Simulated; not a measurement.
# Ni2F4, a composed functional: a self-consistent calculation at fixed positions

Program: an electronic-structure code (development build), plane waves with its own PAW datasets. The cell is a known structure type with other elements put in, then strained and with its atoms displaced. It was generated, and needn't be a real material.

## Input

Lengths are in Å, energies in eV and positions fractional. Keys for the starting density, mixing and convergence are left out.

```yaml
crystal:
  lattice:
    - [4.447169, 0.038566, 0.015535]
    - [0.038566, 4.377732, -0.026408]
    - [0.010138, -0.017234, 2.914686]
  atoms:
    - { symbol: Ni, position: [0.004043, 0.994637, 0.029528], spin: 2.0 }
    - { symbol: Ni, position: [0.481522, 0.50021, 0.542186], spin: -2.0 }
    - { symbol: F, position: [0.300805, 0.324216, 0.987393], spin: 0.0 }
    - { symbol: F, position: [0.183846, 0.798446, 0.511945], spin: 0.0 }
    - { symbol: F, position: [0.71883, 0.696848, 0.034113], spin: 0.0 }
    - { symbol: F, position: [0.809182, 0.208684, 0.506326], spin: 0.0 }
kpoints:
  mp_grid: { grid: [4, 4, 6], shift: [0, 0, 0] }
magnetization:
  spin_polarized: true
scf:
  occupations: { method: fermi_dirac }
hamiltonian:
  pseudopotentials: { kind: paw }
  xc: { exchange: pbesol, correlation: pbesol, exx: { coeff: 0.43 } }
basis:
  ecutwfc: 420
```

## Result

- Free energy: -14860.4061 eV per cell, -2476.7344 eV per atom (its zero depends on the PAW datasets)
- Energy extrapolated to zero smearing: -14860.4061 eV per cell
- Valence electrons: 64
- k-points at the start of the run: 52
- Spin: collinear
- Total spin moment of the cell: about 0.0 μB

Electrons near each atom are the smooth valence density's integral over a sphere (radii in Å: Ni 1.38, F 0.96). The spheres may overlap, only waves up to 11 Å⁻¹ are summed, and the values aren't ionic charges. The spin moments are the program's own, from other spheres that don't overlap.

| Atom | Electrons | Spin moment, μB |
|---|---|---|
| Ni 1 | 18.51 | 1.74 |
| Ni 2 | 18.60 | -1.70 |
| F 3 | 6.93 | -0.04 |
| F 4 | 6.92 | 0.03 |
| F 5 | 6.86 | -0.02 |
| F 6 | 6.87 | 0.03 |

Long-wave Fourier components of the smooth valence density, as its integral over the cell times exp(-iG·r), in electrons:

| h k l | d, Å | Re | Im |
|---|---|---|---|
| 1 0 0 | 4.447 | 1.75 | -1.82 |
| 0 1 0 | 4.377 | -1.41 | 0.78 |
| 1 1 0 | 3.147 | 29.6 | 2.82 |
| 1 -1 0 | 3.092 | 29.4 | 0.46 |
| 0 0 1 | 2.914 | 0.12 | 0.93 |
| 1 0 1 | 2.446 | 19.2 | -4.07 |
| 0 1 -1 | 2.439 | 15.9 | 5.69 |
| 1 0 -1 | 2.430 | 15.4 | 6.09 |
| 0 1 1 | 2.413 | 18.3 | -4.44 |
| 2 0 0 | 2.223 | 8.47 | 2.74 |
| 0 2 0 | 2.188 | 9.02 | 1.90 |
| 1 1 -1 | 2.142 | -13.9 | -2.09 |
| 1 -1 1 | 2.135 | 14.9 | -1.65 |
| 1 1 1 | 2.135 | -16.0 | 1.66 |

This state isn't known to be the ground state.
